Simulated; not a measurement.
# HoS2Rb, PBE: a self-consistent calculation at fixed positions

Program: an electronic-structure code (development build), plane waves with its own PAW datasets. The cell is a known structure type with other elements put in, at an estimated volume. It was generated, and needn't be a real material.

## Input

Lengths are in Å, energies in eV and positions fractional. Keys for the starting density, mixing and convergence are left out.

```yaml
crystal:
  lattice:
    - [1.99118755, 3.4488308, 0.0]
    - [-1.99118755, 3.4488308, 0.0]
    - [0.0, -2.2992202, 7.55596617]
  atoms:
    - { symbol: Ho, position: [0.5, 0.5, 0.5], spin: 4, spin_axis: [1.0, 0.0, 0.0] }
    - { symbol: S, position: [0.2308, 0.2308, 0.6924] }
    - { symbol: S, position: [0.7692, 0.7692, 0.3076] }
    - { symbol: Rb, position: [0.0, 0.0, 0.0] }
kpoints:
  mp_grid: { grid: [5, 5, 3], shift: [0.0, 0.0, 0.0] }
magnetization:
  noncollinear: true
  spin_orbit: false
  spin_spiral: { q: [0.0, 0.0, 0.5] }
scf:
  occupations: { method: fermi_dirac, width: 0.0158 }
hamiltonian:
  pseudopotentials: { kind: paw }
  xc: pbe
basis:
  ecutwfc: 420
```

## Result

- Free energy: -16397.7580 eV per cell, -4099.4395 eV per atom (its zero depends on the PAW datasets)
- Energy extrapolated to zero smearing: -16397.7580 eV per cell
- Valence electrons: 42
- k-points at the start of the run: 24
- Spin: spinor wavefunctions

Electrons near each atom are the smooth valence density's integral over a sphere (radii in Å: Ho 1.40, S 1.32, Rb 1.40). The spheres may overlap, only waves up to 11 Å⁻¹ are summed, and the values aren't ionic charges. The spin moments are the program's own, under a smooth weight round each atom that overlaps its neighbours', so an atom can show some of a neighbour's spin and they needn't add up to the total. Each is in the spiral's frame at its atom.

| Atom | Electrons | Spin moment (x, y, z), μB |
|---|---|---|
| Ho 1 | 18.82 | 3.73, 0.00, 0.00 |
| S 2 | 5.42 | 0.04, -0.03, 0.00 |
| S 3 | 5.42 | 0.04, 0.03, 0.00 |
| Rb 4 | 7.49 | 0.00, 0.00, 0.00 |

Long-wave Fourier components of the smooth valence density, as its integral over the cell times exp(-iG·r), in electrons:

| h k l | d, Å | Re | Im |
|---|---|---|---|
| 0 0 1 | 7.556 | -15.3 | 0.00 |
| 0 0 2 | 3.778 | 15.1 | 0.00 |
| 0 1 0 | 3.410 | -8.86 | 0.00 |
| 1 0 0 | 3.410 | -8.86 | 0.00 |
| 1 1 -1 | 3.410 | -8.86 | 0.00 |
| 0 1 -1 | 3.300 | 12.9 | 0.00 |
| 1 1 0 | 3.300 | 12.9 | 0.00 |
| 1 0 -1 | 3.300 | 12.9 | 0.00 |
| 0 1 1 | 2.946 | 22.0 | 0.00 |
| 1 0 1 | 2.946 | 22.0 | 0.00 |
| 1 1 -2 | 2.946 | 22.0 | 0.00 |
| 0 1 -2 | 2.745 | -6.36 | 0.00 |
| 1 1 1 | 2.745 | -6.36 | 0.00 |
| 1 0 -2 | 2.745 | -6.36 | 0.00 |

A later search on this cell and these settings reached a state 15 meV per atom lower, so the state above isn't the ground state. An open f shell has many self-consistent states, and a run often ends in a higher one.
